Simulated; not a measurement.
# Au4Ga2P8, PBE: a self-consistent calculation at fixed positions

Program: an electronic-structure code (development build), plane waves with its own PAW datasets. The cell is a known structure type with other elements put in, then strained and with its atoms displaced. It was generated, and needn't be a real material.

## Input

Lengths are in Å, energies in eV and positions fractional. Keys for the starting density, mixing and convergence are left out.

```yaml
crystal:
  lattice:
    - [-3.162807, 4.173589, 0.05176]
    - [3.236336, 0.181555, 10.366195]
    - [3.343079, 4.306085, 0.041851]
  atoms:
    - { symbol: Au, position: [0.33438, 0.584301, 0.975777] }
    - { symbol: Au, position: [0.972877, 0.921908, 0.262497] }
    - { symbol: Au, position: [0.717179, 0.410646, 0.059076] }
    - { symbol: Au, position: [0.998146, 0.073635, 0.739144] }
    - { symbol: Ga, position: [0.091096, 0.249873, 0.121491] }
    - { symbol: Ga, position: [0.884465, 0.745204, 0.883782] }
    - { symbol: P, position: [0.117929, 0.606609, 0.391808] }
    - { symbol: P, position: [0.487611, 0.597592, 0.495755] }
    - { symbol: P, position: [0.503949, 0.892687, 0.467809] }
    - { symbol: P, position: [0.390422, 0.905372, 0.12542] }
    - { symbol: P, position: [0.863655, 0.415203, 0.590165] }
    - { symbol: P, position: [0.496418, 0.407097, 0.51446] }
    - { symbol: P, position: [0.540962, 0.104503, 0.4968] }
    - { symbol: P, position: [0.580106, 0.104478, 0.878908] }
kpoints:
  mp_grid: { grid: [4, 2, 4], shift: [0.0, 0.0, 0.5] }
magnetization:
  spin_polarized: false
scf:
  occupations: { method: fermi_dirac }
  lower_state_search: "off"
hamiltonian:
  pseudopotentials: { kind: paw }
  xc: pbe
basis:
  ecutwfc: 420
```

## Result

- Free energy: -66206.6499 eV per cell, -4729.0464 eV per atom (its zero depends on the PAW datasets)
- Energy extrapolated to zero smearing: -66206.5672 eV per cell
- Valence electrons: 142
- k-points at the start of the run: 16
- Spin: not polarised

Electrons near each atom are the smooth valence density's integral over a sphere (radii in Å: Au 1.40, Ga 1.40, P 1.39). The spheres may overlap, only waves up to 11 Å⁻¹ are summed, and the values aren't ionic charges.

| Atom | Electrons |
|---|---|
| Au 1 | 17.88 |
| Au 2 | 18.07 |
| Au 3 | 17.83 |
| Au 4 | 17.88 |
| Ga 5 | 11.52 |
| Ga 6 | 11.49 |
| P 7 | 4.85 |
| P 8 | 4.88 |
| P 9 | 4.81 |
| P 10 | 5.16 |
| P 11 | 4.88 |
| P 12 | 5.01 |
| P 13 | 4.56 |
| P 14 | 4.96 |

Long-wave Fourier components of the smooth valence density, as its integral over the cell times exp(-iG·r), in electrons:

| h k l | d, Å | Re | Im |
|---|---|---|---|
| 0 1 0 | 10.369 | 0.39 | 0.42 |
| 0 2 0 | 5.185 | 19.8 | -0.20 |
| 0 1 1 | 5.116 | -18.4 | 1.69 |
| 0 0 1 | 5.090 | 30.0 | -4.54 |
| 1 0 0 | 4.932 | 23.1 | 6.34 |
| 1 -1 0 | 4.895 | 22.8 | 3.57 |
| 1 0 1 | 4.236 | 0.86 | -0.12 |
| 0 2 1 | 4.210 | 24.4 | -1.20 |
| 0 1 -1 | 4.167 | -18.7 | -2.05 |
| 1 1 0 | 4.114 | 32.3 | -1.39 |
| 1 -2 0 | 4.050 | 17.1 | -2.75 |
| 1 1 1 | 3.953 | 7.47 | -4.69 |
| 1 -1 1 | 3.892 | -2.70 | 3.53 |
| 0 3 0 | 3.456 | 5.00 | 0.13 |

This state isn't known to be the ground state.
